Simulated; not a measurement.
# Pt2Re2, a composed functional: a self-consistent calculation at fixed positions

Program: an electronic-structure code (development build), plane waves with its own PAW datasets. The cell is a known structure type with other elements put in, at an estimated volume. It was generated, and needn't be a real material.

## Input

Lengths are in Å, energies in eV and positions fractional. Keys for the starting density, mixing and convergence are left out.

```yaml
crystal:
  lattice:
    - [3.64062499, 0.0, 0.0]
    - [-1.820313, 3.15287426, 0.0]
    - [0.0, 0.0, 4.75177978]
  atoms:
    - { symbol: Pt, position: [0.0, 0.0, 0.0] }
    - { symbol: Pt, position: [0.0, 0.0, 0.5] }
    - { symbol: Re, position: [0.3333, 0.6667, 0.25] }
    - { symbol: Re, position: [0.6666, 0.3333, 0.75] }
kpoints:
  mp_grid: { grid: [6, 6, 4], shift: [0.0, 0.0, 0.0] }
magnetization:
  spin_polarized: false
scf:
  occupations: { method: fermi_dirac, width: 0.1446 }
  lower_state_search: "off"
hamiltonian:
  pseudopotentials: { kind: paw }
  xc:
    exchange: { pbe: { weight: 1.0, kappa: 1.19, mu: 0.1509 } }
    correlation: { pbe: { weight: 1.0, beta: 0.0775 } }
basis:
  ecutwfc: 420
```

## Result

- Free energy: -46340.0735 eV per cell, -11585.0184 eV per atom (its zero depends on the PAW datasets)
- Energy extrapolated to zero smearing: -46339.9154 eV per cell
- Valence electrons: 66
- k-points at the start of the run: 39
- Spin: not polarised

Electrons near each atom are the smooth valence density's integral over a sphere (radii in Å: Pt 1.40, Re 1.40). The spheres may overlap, only waves up to 11 Å⁻¹ are summed, and the values aren't ionic charges.

| Atom | Electrons |
|---|---|
| Pt 1 | 18.44 |
| Pt 2 | 18.44 |
| Re 3 | 14.48 |
| Re 4 | 14.48 |

Long-wave Fourier components of the smooth valence density, as its integral over the cell times exp(-iG·r), in electrons:

| h k l | d, Å | Re | Im |
|---|---|---|---|
| 0 1 0 | 3.153 | 13.8 | 0.00 |
| 1 -1 0 | 3.153 | 13.8 | 0.00 |
| 1 0 0 | 3.153 | 13.8 | 0.00 |
| 0 1 1 | 2.627 | 12.2 | 0.00 |
| 0 1 -1 | 2.627 | -12.2 | 0.00 |
| 1 0 1 | 2.627 | -12.2 | 0.00 |
| 1 0 -1 | 2.627 | 12.2 | 0.00 |
| 1 -1 1 | 2.627 | 12.2 | 0.00 |
| 1 -1 -1 | 2.627 | -12.2 | 0.00 |
| 0 0 2 | 2.376 | 4.49 | 0.00 |
| 0 1 2 | 1.897 | 15.6 | 0.00 |
| 0 1 -2 | 1.897 | 15.6 | 0.00 |
| 1 0 2 | 1.897 | 15.6 | 0.00 |
| 1 0 -2 | 1.897 | 15.6 | 0.00 |

This state isn't known to be the ground state.
